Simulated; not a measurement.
# O8Hg2Co2, a composed functional: a self-consistent calculation at fixed positions

Program: an electronic-structure code (development build), plane waves with its own PAW datasets. The cell is a known structure type with other elements put in, at an estimated volume. It was generated, and needn't be a real material.

## Input

Lengths are in Å, energies in eV and positions fractional. Keys for the starting density, mixing and convergence are left out.

```yaml
crystal:
  lattice:
    - [6.29912935, 0.0, 0.0]
    - [0.0, 4.61436397, 0.0]
    - [0.0, 0.0, 4.6688289]
  atoms:
    - { symbol: O, position: [0.0, 0.667, 0.4164] }
    - { symbol: O, position: [0.5, 0.333, 0.9164] }
    - { symbol: Hg, position: [0.0, 0.85409, 0.0] }
    - { symbol: Hg, position: [0.5, 0.14591, 0.5] }
    - { symbol: O, position: [0.0, 0.2996, 0.8072] }
    - { symbol: O, position: [0.5, 0.7004, 0.3072] }
    - { symbol: Co, position: [0.0, 0.34047, 0.4806] }
    - { symbol: Co, position: [0.5, 0.65953, 0.9806] }
    - { symbol: O, position: [0.6924, 0.8096, 0.8338] }
    - { symbol: O, position: [0.8076, 0.1904, 0.3338] }
    - { symbol: O, position: [0.3076, 0.8096, 0.8338] }
    - { symbol: O, position: [0.1924, 0.1904, 0.3338] }
kpoints:
  mp_grid: { grid: [3, 4, 4], shift: [0.0, 0.0, 0.0] }
magnetization:
  spin_polarized: false
scf:
  occupations: { method: tetrahedron }
  lower_state_search: "off"
hamiltonian:
  pseudopotentials: { kind: paw }
  xc:
    exchange: { pbe: { weight: 1.0, kappa: 0.526, mu: 0.1765 } }
    correlation: pbesol
basis:
  ecutwfc: 420
```

## Result

- Free energy: -42213.4943 eV per cell, -3517.7912 eV per atom (its zero depends on the PAW datasets)
- Valence electrons: 122
- k-points at the start of the run: 18
- Spin: not polarised

Electrons near each atom are the smooth valence density's integral over a sphere (radii in Å: O 0.95, Hg 1.40, Co 1.39). The spheres may overlap, only waves up to 11 Å⁻¹ are summed, and the values aren't ionic charges.

| Atom | Electrons |
|---|---|
| O 1 | 5.79 |
| O 2 | 5.79 |
| Hg 3 | 18.72 |
| Hg 4 | 18.72 |
| O 5 | 5.77 |
| O 6 | 5.77 |
| Co 7 | 21.59 |
| Co 8 | 21.59 |
| O 9 | 5.79 |
| O 10 | 5.79 |
| O 11 | 5.79 |
| O 12 | 5.79 |

Long-wave Fourier components of the smooth valence density, as its integral over the cell times exp(-iG·r), in electrons:

| h k l | d, Å | Re | Im |
|---|---|---|---|
| 0 1 0 | 4.614 | 3.09 | 0.00 |
| 1 0 1 | 3.751 | -6.49 | -5.05 |
| 1 0 -1 | 3.751 | -6.49 | 5.05 |
| 1 1 0 | 3.723 | 0.00 | -7.18 |
| 1 -1 0 | 3.723 | 0.00 | 7.18 |
| 0 1 1 | 3.282 | -5.28 | 41.1 |
| 0 1 -1 | 3.282 | 5.28 | 41.1 |
| 2 0 0 | 3.150 | 55.5 | 0.00 |
| 1 1 1 | 2.911 | 29.4 | -0.73 |
| 1 1 -1 | 2.911 | 29.4 | 0.73 |
| 1 -1 1 | 2.911 | 29.4 | -0.73 |
| 1 -1 -1 | 2.911 | 29.4 | 0.73 |
| 2 1 0 | 2.601 | -9.68 | 0.00 |
| 2 -1 0 | 2.601 | -9.68 | 0.00 |

This state isn't known to be the ground state.
